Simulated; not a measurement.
# Sn2ZnNa6, r2SCAN: a self-consistent calculation at fixed positions

Program: an electronic-structure code (development build), plane waves with its own PAW datasets. The cell is strained, with displaced atoms. It was generated, and needn't be a real material.

## Input

Lengths are in Å, energies in eV and positions fractional. Keys for the starting density, mixing and convergence are left out.

```yaml
crystal:
  lattice:
    - [-0.03412, 5.330759, -0.042554]
    - [4.898033, -2.696789, -0.000215]
    - [1.306265, 0.06356, -9.113823]
  atoms:
    - { symbol: Sn, position: [0.155883, 0.275941, 0.738806] }
    - { symbol: Sn, position: [0.843794, 0.705801, 0.252791] }
    - { symbol: Zn, position: [0.005285, 0.004412, 0.008859] }
    - { symbol: Na, position: [0.471255, 0.939262, 0.727493] }
    - { symbol: Na, position: [0.52489, 0.064724, 0.267354] }
    - { symbol: Na, position: [0.292755, 0.581303, 0.075444] }
    - { symbol: Na, position: [0.695372, 0.422556, 0.933278] }
    - { symbol: Na, position: [0.185134, 0.373108, 0.403971] }
    - { symbol: Na, position: [0.839936, 0.645718, 0.591977] }
kpoints:
  mp_grid: { grid: [4, 4, 2], shift: [0.5, 0.0, 0.0] }
magnetization:
  spin_polarized: false
scf:
  occupations: { method: gaussian, width: 0.1631 }
  lower_state_search: "off"
hamiltonian:
  pseudopotentials: { kind: paw }
  xc: r2scan
basis:
  ecutwfc: 500
```

## Result

- Free energy: -24336.5285 eV per cell, -2704.0587 eV per atom (its zero depends on the PAW datasets)
- Energy extrapolated to zero smearing: -24336.5275 eV per cell
- Valence electrons: 94
- k-points at the start of the run: 16
- Spin: not polarised

Electrons near each atom are the smooth valence density's integral over a sphere (radii in Å: Sn 1.40, Zn 1.40, Na 1.40). The spheres may overlap, only waves up to 11 Å⁻¹ are summed, and the values aren't ionic charges.

| Atom | Electrons |
|---|---|
| Sn 1 | 12.31 |
| Sn 2 | 12.36 |
| Zn 3 | 11.23 |
| Na 4 | 8.29 |
| Na 5 | 8.29 |
| Na 6 | 8.29 |
| Na 7 | 8.28 |
| Na 8 | 8.25 |
| Na 9 | 8.25 |

Long-wave Fourier components of the smooth valence density, as its integral over the cell times exp(-iG·r), in electrons:

| h k l | d, Å | Re | Im |
|---|---|---|---|
| 0 0 1 | 9.107 | 9.38 | -1.28 |
| 0 1 0 | 4.828 | -4.10 | 0.03 |
| 1 -1 0 | 4.696 | 13.2 | -1.55 |
| 1 0 0 | 4.637 | 9.92 | -1.22 |
| 0 0 2 | 4.554 | -11.4 | -3.14 |
| 0 1 1 | 4.550 | 16.9 | 1.19 |
| 1 0 1 | 4.280 | 7.79 | 0.47 |
| 1 -1 -1 | 4.275 | 8.44 | -0.96 |
| 1 -1 1 | 4.080 | -0.38 | -0.14 |
| 0 1 -1 | 4.029 | -6.71 | -1.72 |
| 1 0 -1 | 3.998 | -4.78 | 0.66 |
| 0 1 2 | 3.585 | 4.05 | -1.29 |
| 1 0 2 | 3.395 | 11.2 | -1.85 |
| 1 -1 -2 | 3.367 | 9.59 | 0.41 |

This state isn't known to be the ground state.
